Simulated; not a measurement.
# Ti2Ga6, PBE: a self-consistent calculation at fixed positions

Program: an electronic-structure code (development build), plane waves with its own PAW datasets. The cell is strained, with displaced atoms. It was generated, and needn't be a real material.

## Input

Lengths are in Å, energies in eV and positions fractional. Keys for the starting density, mixing and convergence are left out.

```yaml
crystal:
  lattice:
    - [-1.792829, 1.970493, 4.42711]
    - [3.764525, 0.002496, 0.076514]
    - [1.797821, 5.697697, -4.332201]
  atoms:
    - { symbol: Ti, position: [0.016395, 0.935955, 0.021569] }
    - { symbol: Ti, position: [0.485055, 0.016365, 0.483101] }
    - { symbol: Ga, position: [0.212285, 0.559714, 0.276157] }
    - { symbol: Ga, position: [0.725113, 0.512888, 0.750205] }
    - { symbol: Ga, position: [0.20243, 0.246824, 0.558058] }
    - { symbol: Ga, position: [0.625751, 0.289931, 0.099542] }
    - { symbol: Ga, position: [0.350425, 0.840435, 0.864117] }
    - { symbol: Ga, position: [0.787959, 0.729688, 0.380543] }
kpoints:
  mp_grid: { grid: [4, 5, 3], shift: [0.5, 0.5, 0.5] }
magnetization:
  spin_polarized: false
scf:
  occupations: { method: fermi_dirac, width: 0.0626 }
  lower_state_search: "off"
hamiltonian:
  pseudopotentials: { kind: paw }
  xc: pbe
basis:
  ecutwfc: 420
```

## Result

- Free energy: -27696.0781 eV per cell, -3462.0098 eV per atom (its zero depends on the PAW datasets)
- Energy extrapolated to zero smearing: -27696.0573 eV per cell
- Valence electrons: 102
- k-points at the start of the run: 30
- Spin: not polarised

Electrons near each atom are the smooth valence density's integral over a sphere (radii in Å: Ti 1.40, Ga 1.40). The spheres may overlap, only waves up to 11 Å⁻¹ are summed, and the values aren't ionic charges.

| Atom | Electrons |
|---|---|
| Ti 1 | 11.02 |
| Ti 2 | 11.34 |
| Ga 3 | 12.70 |
| Ga 4 | 12.15 |
| Ga 5 | 12.67 |
| Ga 6 | 12.18 |
| Ga 7 | 12.19 |
| Ga 8 | 12.21 |

Long-wave Fourier components of the smooth valence density, as its integral over the cell times exp(-iG·r), in electrons:

| h k l | d, Å | Re | Im |
|---|---|---|---|
| 0 0 1 | 6.976 | -4.36 | -4.34 |
| 1 0 0 | 4.741 | -7.55 | -2.66 |
| 1 0 -1 | 4.438 | 2.25 | 9.48 |
| 1 0 1 | 3.551 | 2.67 | -1.15 |
| 0 1 0 | 3.515 | -1.40 | 5.56 |
| 0 0 2 | 3.488 | 6.55 | 6.34 |
| 1 -1 -1 | 3.415 | -18.0 | -10.4 |
| 0 1 1 | 3.348 | 4.34 | 6.82 |
| 1 -1 0 | 3.302 | -0.54 | -15.3 |
| 1 0 -2 | 3.192 | -1.53 | -3.24 |
| 0 1 -1 | 2.965 | 1.43 | -0.55 |
| 1 -1 -2 | 2.876 | 14.5 | 2.77 |
| 0 1 2 | 2.686 | -2.11 | -8.58 |
| 1 -1 1 | 2.684 | -2.60 | -8.22 |

This state isn't known to be the ground state.
